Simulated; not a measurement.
# BrRu2NLi6, PBE: a self-consistent calculation at fixed positions

Program: an electronic-structure code (development build), plane waves with its own PAW datasets. The cell is a known structure type with other elements put in, at an estimated volume. It was generated, and needn't be a real material.

## Input

Lengths are in Å, energies in eV and positions fractional. Keys for the starting density, mixing and convergence are left out.

```yaml
crystal:
  lattice:
    - [0.0, 4.092915, 4.092915]
    - [4.092915, 0.0, 4.092915]
    - [4.092915, 4.092915, 0.0]
  atoms:
    - { symbol: Br, position: [0.0, 0.0, 0.0] }
    - { symbol: Ru, position: [0.75, 0.75, 0.75] }
    - { symbol: Ru, position: [0.25, 0.25, 0.25] }
    - { symbol: "N", position: [0.5, 0.5, 0.5] }
    - { symbol: Li, position: [0.6834, 0.3166, 0.6834] }
    - { symbol: Li, position: [0.6834, 0.3166, 0.3166] }
    - { symbol: Li, position: [0.3166, 0.6834, 0.3166] }
    - { symbol: Li, position: [0.3166, 0.6834, 0.6834] }
    - { symbol: Li, position: [0.6834, 0.6834, 0.3166] }
    - { symbol: Li, position: [0.3166, 0.3166, 0.6834] }
kpoints:
  mp_grid: { grid: [4, 4, 4], shift: [0.0, 0.0, 0.0] }
magnetization:
  spin_polarized: false
scf:
  occupations: { method: fermi_dirac, width: 0.0507 }
  lower_state_search: "off"
hamiltonian:
  pseudopotentials: { kind: paw }
  xc: pbe
total_charge: -1
basis:
  ecutwfc: 420
```

## Result

- Free energy: -16135.1375 eV per cell, -1613.5138 eV per atom (its zero depends on the PAW datasets)
- Energy extrapolated to zero smearing: -16135.0605 eV per cell
- Valence electrons: 63
- k-points at the start of the run: 8
- Spin: not polarised

Electrons near each atom are the smooth valence density's integral over a sphere (radii in Å: Br 1.40, Ru 1.40, N 1.02, Li 1.40). The spheres may overlap, only waves up to 11 Å⁻¹ are summed, and the values aren't ionic charges.

| Atom | Electrons |
|---|---|
| Br 1 | 6.11 |
| Ru 2 | 14.81 |
| Ru 3 | 14.81 |
| N 4 | 5.51 |
| Li 5 | 4.68 |
| Li 6 | 4.68 |
| Li 7 | 4.68 |
| Li 8 | 4.68 |
| Li 9 | 4.68 |
| Li 10 | 4.68 |

Long-wave Fourier components of the smooth valence density, as its integral over the cell times exp(-iG·r), in electrons:

| h k l | d, Å | Re | Im |
|---|---|---|---|
| 0 0 1 | 4.726 | -5.55 | 0.00 |
| 0 1 0 | 4.726 | -5.55 | 0.00 |
| 1 0 0 | 4.726 | -5.55 | 0.00 |
| 1 1 1 | 4.726 | -5.55 | 0.00 |
| 0 1 1 | 4.093 | -9.56 | 0.00 |
| 1 0 1 | 4.093 | -9.56 | 0.00 |
| 1 1 0 | 4.093 | -9.56 | 0.00 |
| 0 1 -1 | 2.894 | 23.8 | 0.00 |
| 1 0 -1 | 2.894 | 23.8 | 0.00 |
| 1 1 2 | 2.894 | 23.8 | 0.00 |
| 1 2 1 | 2.894 | 23.8 | 0.00 |
| 1 -1 0 | 2.894 | 23.8 | 0.00 |
| 2 1 1 | 2.894 | 23.8 | 0.00 |
| 0 1 2 | 2.468 | -0.81 | 0.00 |

This state isn't known to be the ground state.
